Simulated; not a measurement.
# I4Cd2, a composed functional: a self-consistent calculation at fixed positions

Program: an electronic-structure code (development build), plane waves with its own PAW datasets. The cell is a crystal's, with a point defect. It was generated, and needn't be a real material.

## Input

Lengths are in Å, energies in eV and positions fractional. Keys for the starting density, mixing and convergence are left out.

```yaml
crystal:
  lattice:
    - [4.174433, -0.019297, 0.002265]
    - [-2.103928, 3.602704, -0.007522]
    - [0.007302, -0.023787, 13.60329]
  atoms:
    - { symbol: I, position: [0.336994, 0.663399, 0.991989] }
    - { symbol: Cd, position: [0.644356, 0.32707, 0.510397] }
    - { symbol: I, position: [0.381868, 0.697349, 0.383419] }
    - { symbol: Cd, position: [0.68442, 0.315114, 0.874516] }
    - { symbol: I, position: [0.051694, 0.951338, 0.620416] }
    - { symbol: I, position: [0.975956, 0.003795, 0.121718] }
kpoints:
  mp_grid: { grid: [5, 5, 2], shift: [0.0, 0.5, 0.0] }
magnetization:
  spin_polarized: false
scf:
  occupations: { method: fermi_dirac }
  lower_state_search: "off"
hamiltonian:
  pseudopotentials: { kind: paw }
  xc: { exchange: b88, correlation: vwn5 }
total_charge: -2
basis:
  ecutwfc: 420
```

## Result

- Free energy: -47022.3275 eV per cell, -7837.0546 eV per atom (its zero depends on the PAW datasets)
- Energy extrapolated to zero smearing: -47022.2715 eV per cell
- Valence electrons: 110
- k-points at the start of the run: 26
- Spin: not polarised

Electrons near each atom are the smooth valence density's integral over a sphere (radii in Å: I 1.40, Cd 1.40). The spheres may overlap, only waves up to 11 Å⁻¹ are summed, and the values aren't ionic charges.

| Atom | Electrons |
|---|---|
| I 1 | 15.38 |
| Cd 2 | 19.01 |
| I 3 | 15.30 |
| Cd 4 | 18.86 |
| I 5 | 15.35 |
| I 6 | 15.39 |

Long-wave Fourier components of the smooth valence density, as its integral over the cell times exp(-iG·r), in electrons:

| h k l | d, Å | Re | Im |
|---|---|---|---|
| 0 0 1 | 13.603 | -1.51 | 4.80 |
| 0 0 2 | 6.802 | 36.0 | 2.21 |
| 0 0 3 | 4.534 | -7.65 | 6.16 |
| 1 -1 0 | 3.624 | -5.50 | -8.46 |
| 1 0 0 | 3.595 | -7.24 | 5.75 |
| 0 1 0 | 3.593 | 0.06 | -2.78 |
| 1 -1 1 | 3.504 | 19.7 | 8.18 |
| 1 -1 -1 | 3.500 | -22.6 | 20.8 |
| 0 1 -1 | 3.477 | -14.7 | 5.41 |
| 1 0 -1 | 3.476 | 16.8 | -2.24 |
| 1 0 1 | 3.475 | -5.81 | -2.08 |
| 0 1 1 | 3.471 | 14.5 | -0.46 |
| 0 0 4 | 3.401 | -22.8 | -1.47 |
| 1 -1 2 | 3.202 | -16.8 | -35.3 |

This state isn't known to be the ground state.
